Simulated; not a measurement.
# Ba2Br2F2, a composed functional: a self-consistent calculation at fixed positions

Program: an electronic-structure code (development build), plane waves with its own PAW datasets. The cell is disordered. It was generated, and needn't be a real material.

## Input

Lengths are in Å, energies in eV and positions fractional. Keys for the starting density, mixing and convergence are left out.

```yaml
crystal:
  lattice:
    - [5.901982, -0.031503, -0.41623]
    - [-0.109061, 4.559294, 0.532016]
    - [-0.973528, -1.360858, 6.151805]
  atoms:
    - { symbol: Ba, position: [0.409181, 0.109714, 0.735514] }
    - { symbol: Ba, position: [0.833731, 0.418374, 0.402358] }
    - { symbol: Br, position: [0.27495, 0.164496, 0.211293] }
    - { symbol: Br, position: [0.810562, 0.654281, 0.921877] }
    - { symbol: F, position: [0.308791, 0.626598, 0.391632] }
    - { symbol: F, position: [0.987043, 0.101102, 0.901162] }
kpoints:
  mp_grid: { grid: [3, 4, 3], shift: [0.0, 0.5, 0.0] }
magnetization:
  spin_polarized: false
scf:
  occupations: { method: fermi_dirac }
  lower_state_search: "off"
hamiltonian:
  pseudopotentials: { kind: paw }
  xc: { exchange: r2scan, correlation: pbesol }
basis:
  ecutwfc: 500
```

## Result

- Free energy: -19176.3435 eV per cell, -3196.0572 eV per atom (its zero depends on the PAW datasets)
- Energy extrapolated to zero smearing: -19176.3424 eV per cell
- Valence electrons: 48
- k-points at the start of the run: 18
- Spin: not polarised

Electrons near each atom are the smooth valence density's integral over a sphere (radii in Å: Ba 1.40, Br 1.40, F 0.96). The spheres may overlap, only waves up to 11 Å⁻¹ are summed, and the values aren't ionic charges.

| Atom | Electrons |
|---|---|
| Ba 1 | 7.31 |
| Ba 2 | 7.28 |
| Br 3 | 6.21 |
| Br 4 | 6.16 |
| F 5 | 6.71 |
| F 6 | 6.74 |

Long-wave Fourier components of the smooth valence density, as its integral over the cell times exp(-iG·r), in electrons:

| h k l | d, Å | Re | Im |
|---|---|---|---|
| 0 0 1 | 6.184 | 0.35 | -0.22 |
| 1 0 0 | 5.763 | 2.91 | -3.96 |
| 1 0 -1 | 4.784 | 11.8 | 4.12 |
| 0 1 0 | 4.562 | -0.21 | -6.02 |
| 0 1 -1 | 3.875 | 7.46 | -10.6 |
| 1 0 1 | 3.812 | 1.46 | 5.20 |
| 1 -1 0 | 3.686 | 1.78 | -3.25 |
| 0 1 1 | 3.496 | 10.3 | 5.86 |
| 1 1 0 | 3.477 | -0.82 | -6.99 |
| 1 1 -1 | 3.358 | -3.13 | 0.93 |
| 1 -1 -1 | 3.248 | 7.71 | -5.26 |
| 0 0 2 | 3.092 | -0.40 | 14.8 |
| 1 -1 1 | 3.091 | 12.7 | 1.47 |
| 1 0 -2 | 3.021 | 7.78 | -0.74 |

This state isn't known to be the ground state.
